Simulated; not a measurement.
# K2Sc2S4, RPBE: a self-consistent calculation at fixed positions

Program: an electronic-structure code (development build), plane waves with its own PAW datasets. The cell is strained, with displaced atoms. It was generated, and needn't be a real material.

## Input

Lengths are in Å, energies in eV and positions fractional. Keys for the starting density, mixing and convergence are left out.

```yaml
crystal:
  lattice:
    - [5.633546, 3.438573, 0.047053]
    - [-1.942452, 3.550468, 0.05296]
    - [0.02669, -2.235383, 7.374527]
  atoms:
    - { symbol: K, position: [0.001974, 0.017255, 0.982785] }
    - { symbol: K, position: [0.500288, 0.51133, 0.989827] }
    - { symbol: Sc, position: [0.239991, 0.774965, 0.51561] }
    - { symbol: Sc, position: [0.749864, 0.242425, 0.503445] }
    - { symbol: S, position: [0.112766, 0.367495, 0.707523] }
    - { symbol: S, position: [0.632957, 0.846488, 0.686721] }
    - { symbol: S, position: [0.380643, 0.139052, 0.313671] }
    - { symbol: S, position: [0.880004, 0.600279, 0.303059] }
kpoints:
  mp_grid: { grid: [3, 5, 3], shift: [0.0, 0.5, 0.5] }
magnetization:
  spin_polarized: false
scf:
  occupations: { method: fermi_dirac }
  lower_state_search: "off"
hamiltonian:
  pseudopotentials: { kind: paw }
  xc: rpbe
basis:
  ecutwfc: 420
```

## Result

- Free energy: -11000.0097 eV per cell, -1375.0012 eV per atom (its zero depends on the PAW datasets)
- Energy extrapolated to zero smearing: -11000.0096 eV per cell
- Valence electrons: 64
- k-points at the start of the run: 23
- Spin: not polarised

Electrons near each atom are the smooth valence density's integral over a sphere (radii in Å: K 1.40, Sc 1.40, S 1.32). The spheres may overlap, only waves up to 11 Å⁻¹ are summed, and the values aren't ionic charges.

| Atom | Electrons |
|---|---|
| K 1 | 7.87 |
| K 2 | 7.85 |
| Sc 3 | 9.32 |
| Sc 4 | 9.41 |
| S 5 | 5.39 |
| S 6 | 5.39 |
| S 7 | 5.33 |
| S 8 | 5.34 |

Long-wave Fourier components of the smooth valence density, as its integral over the cell times exp(-iG·r), in electrons:

| h k l | d, Å | Re | Im |
|---|---|---|---|
| 0 0 1 | 7.406 | -11.0 | 2.57 |
| 1 0 0 | 6.533 | 1.02 | 0.44 |
| 1 0 -1 | 5.262 | -0.51 | -1.33 |
| 1 0 1 | 4.603 | 0.42 | 0.32 |
| 0 1 0 | 3.925 | 0.47 | -0.70 |
| 0 1 -1 | 3.873 | -0.43 | -0.74 |
| 0 0 2 | 3.703 | 14.9 | 0.73 |
| 1 1 -1 | 3.461 | 1.11 | -2.23 |
| 1 0 -2 | 3.425 | -0.30 | -0.44 |
| 1 1 0 | 3.385 | 11.8 | -2.23 |
| 1 -1 0 | 3.345 | -2.11 | -0.24 |
| 2 0 0 | 3.267 | -1.75 | -1.00 |
| 1 -1 1 | 3.216 | 12.4 | 3.34 |
| 0 1 1 | 3.168 | -2.44 | 0.36 |

This state isn't known to be the ground state.
